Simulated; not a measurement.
# Y2Ge2K2S8, a composed functional: a self-consistent calculation at fixed positions

Program: an electronic-structure code (development build), plane waves with its own PAW datasets. The cell is disordered. It was generated, and needn't be a real material.

## Input

Lengths are in Å, energies in eV and positions fractional. Keys for the starting density, mixing and convergence are left out.

```yaml
crystal:
  lattice:
    - [7.248164, 0.877527, -0.775364]
    - [0.591415, 8.121519, -0.146748]
    - [-1.194569, -0.806383, 6.344461]
  atoms:
    - { symbol: "Y", position: [0.791324, 0.39754, 0.835508] }
    - { symbol: "Y", position: [0.529695, 0.031162, 0.55362] }
    - { symbol: Ge, position: [0.101045, 0.11205, 0.257541] }
    - { symbol: Ge, position: [0.794652, 0.970975, 0.018799] }
    - { symbol: K, position: [0.091409, 0.989118, 0.731688] }
    - { symbol: K, position: [0.167299, 0.706143, 0.232396] }
    - { symbol: S, position: [0.977267, 0.429401, 0.345421] }
    - { symbol: S, position: [0.300232, 0.346897, 0.896437] }
    - { symbol: S, position: [0.326145, 0.32733, 0.288582] }
    - { symbol: S, position: [0.678093, 0.321303, 0.338503] }
    - { symbol: S, position: [0.457844, 0.692205, 0.71201] }
    - { symbol: S, position: [0.808931, 0.70131, 0.502812] }
    - { symbol: S, position: [0.578671, 0.591412, 0.158877] }
    - { symbol: S, position: [0.488528, 0.893959, 0.07834] }
kpoints:
  mp_grid: { grid: [3, 3, 3], shift: [0.0, 0.5, 0.0] }
magnetization:
  spin_polarized: false
scf:
  occupations: { method: cold, width: 0.1093 }
  lower_state_search: "off"
hamiltonian:
  pseudopotentials: { kind: paw }
  xc: { exchange: { pbe: 0.17, b88: 0.83 }, correlation: pbesol }
basis:
  ecutwfc: 420
```

## Result

- Free energy: -26705.3099 eV per cell, -1907.5221 eV per atom (its zero depends on the PAW datasets)
- Energy extrapolated to zero smearing: -26705.3141 eV per cell
- Valence electrons: 116
- k-points at the start of the run: 14
- Spin: not polarised

Electrons near each atom are the smooth valence density's integral over a sphere (radii in Å: Y 1.40, Ge 1.40, K 1.40, S 1.32). The spheres may overlap, only waves up to 11 Å⁻¹ are summed, and the values aren't ionic charges.

| Atom | Electrons |
|---|---|
| Y 1 | 8.58 |
| Y 2 | 8.68 |
| Ge 3 | 12.76 |
| Ge 4 | 12.65 |
| K 5 | 7.86 |
| K 6 | 7.88 |
| S 7 | 5.19 |
| S 8 | 5.01 |
| S 9 | 5.14 |
| S 10 | 5.14 |
| S 11 | 5.10 |
| S 12 | 5.11 |
| S 13 | 5.05 |
| S 14 | 5.14 |

Long-wave Fourier components of the smooth valence density, as the integral over the cell of the density times exp(-iG·r), in electrons:

| h k l | d, Å | Re | Im |
|---|---|---|---|
| 0 1 0 | 7.949 | 13.9 | -5.18 |
| 1 0 0 | 6.921 | 3.67 | 5.51 |
| 0 0 1 | 6.175 | 6.23 | -15.2 |
| 1 1 0 | 5.675 | 2.86 | -8.46 |
| 1 0 -1 | 5.415 | 12.0 | 14.4 |
| 0 1 -1 | 5.141 | 8.59 | 1.00 |
| 1 1 -1 | 4.996 | 8.14 | 5.20 |
| 1 -1 0 | 4.859 | 8.51 | 4.60 |
| 0 1 1 | 4.649 | 0.34 | 2.19 |
| 1 -1 -1 | 4.089 | 5.36 | 18.6 |
| 1 0 1 | 4.079 | -6.74 | -1.69 |
| 0 2 0 | 3.974 | 14.3 | 2.34 |
| 1 2 0 | 3.704 | -6.88 | 8.10 |
| 1 1 1 | 3.664 | 8.46 | 6.43 |

This state isn't known to be the ground state.
